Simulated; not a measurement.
# Si2YPd2, r2SCAN: a self-consistent calculation at fixed positions

Program: an electronic-structure code (development build), plane waves with its own PAW datasets. The cell is a known structure type with other elements put in, then strained and with its atoms displaced. It was generated, and needn't be a real material.

## Input

Lengths are in Å, energies in eV and positions fractional. Keys for the starting density, mixing and convergence are left out.

```yaml
crystal:
  lattice:
    - [0.049906, 4.046508, 0.048368]
    - [4.009234, 0.049906, -0.013038]
    - [2.045392, 1.989515, -4.975395]
  atoms:
    - { symbol: Si, position: [0.390497, 0.36011, 0.264865] }
    - { symbol: Si, position: [0.659534, 0.643578, 0.72722] }
    - { symbol: "Y", position: [0.009943, 0.008556, 0.007738] }
    - { symbol: Pd, position: [0.788989, 0.268261, 0.4811] }
    - { symbol: Pd, position: [0.238768, 0.755876, 0.51053] }
kpoints:
  mp_grid: { grid: [5, 5, 4], shift: [0.0, 0.5, 0.5] }
magnetization:
  spin_polarized: false
scf:
  occupations: { method: fermi_dirac }
  lower_state_search: "off"
hamiltonian:
  pseudopotentials: { kind: paw }
  xc: r2scan
basis:
  ecutwfc: 500
```

## Result

- Free energy: -19113.3530 eV per cell, -3822.6706 eV per atom (its zero depends on the PAW datasets)
- Energy extrapolated to zero smearing: -19113.3209 eV per cell
- Valence electrons: 55
- k-points at the start of the run: 50
- Spin: not polarised

Electrons near each atom are the smooth valence density's integral over a sphere (radii in Å: Si 1.40, Y 1.40, Pd 1.40). The spheres may overlap, only waves up to 11 Å⁻¹ are summed, and the values aren't ionic charges.

| Atom | Electrons |
|---|---|
| Si 1 | 4.00 |
| Si 2 | 4.00 |
| Y 3 | 8.85 |
| Pd 4 | 17.92 |
| Pd 5 | 17.93 |

Long-wave Fourier components of the smooth valence density, as its integral over the cell times exp(-iG·r), in electrons:

| h k l | d, Å | Re | Im |
|---|---|---|---|
| 0 0 1 | 4.992 | -22.9 | -1.21 |
| 1 0 0 | 3.780 | 8.46 | -0.40 |
| 0 1 1 | 3.728 | 2.54 | -0.64 |
| 1 0 1 | 3.718 | 2.36 | -0.30 |
| 0 1 0 | 3.711 | 3.21 | -0.25 |
| 1 1 1 | 2.883 | -15.5 | 1.98 |
| 1 -1 0 | 2.812 | -15.5 | -0.08 |
| 1 0 -1 | 2.600 | 0.34 | 0.32 |
| 0 1 2 | 2.569 | 8.16 | -0.67 |
| 0 1 -1 | 2.552 | 7.87 | -0.33 |
| 1 0 2 | 2.540 | 4.54 | -0.76 |
| 1 1 0 | 2.510 | 23.0 | -3.58 |
| 0 0 2 | 2.496 | 22.2 | 0.56 |
| 1 1 2 | 2.484 | 23.3 | -3.00 |

This state isn't known to be the ground state.
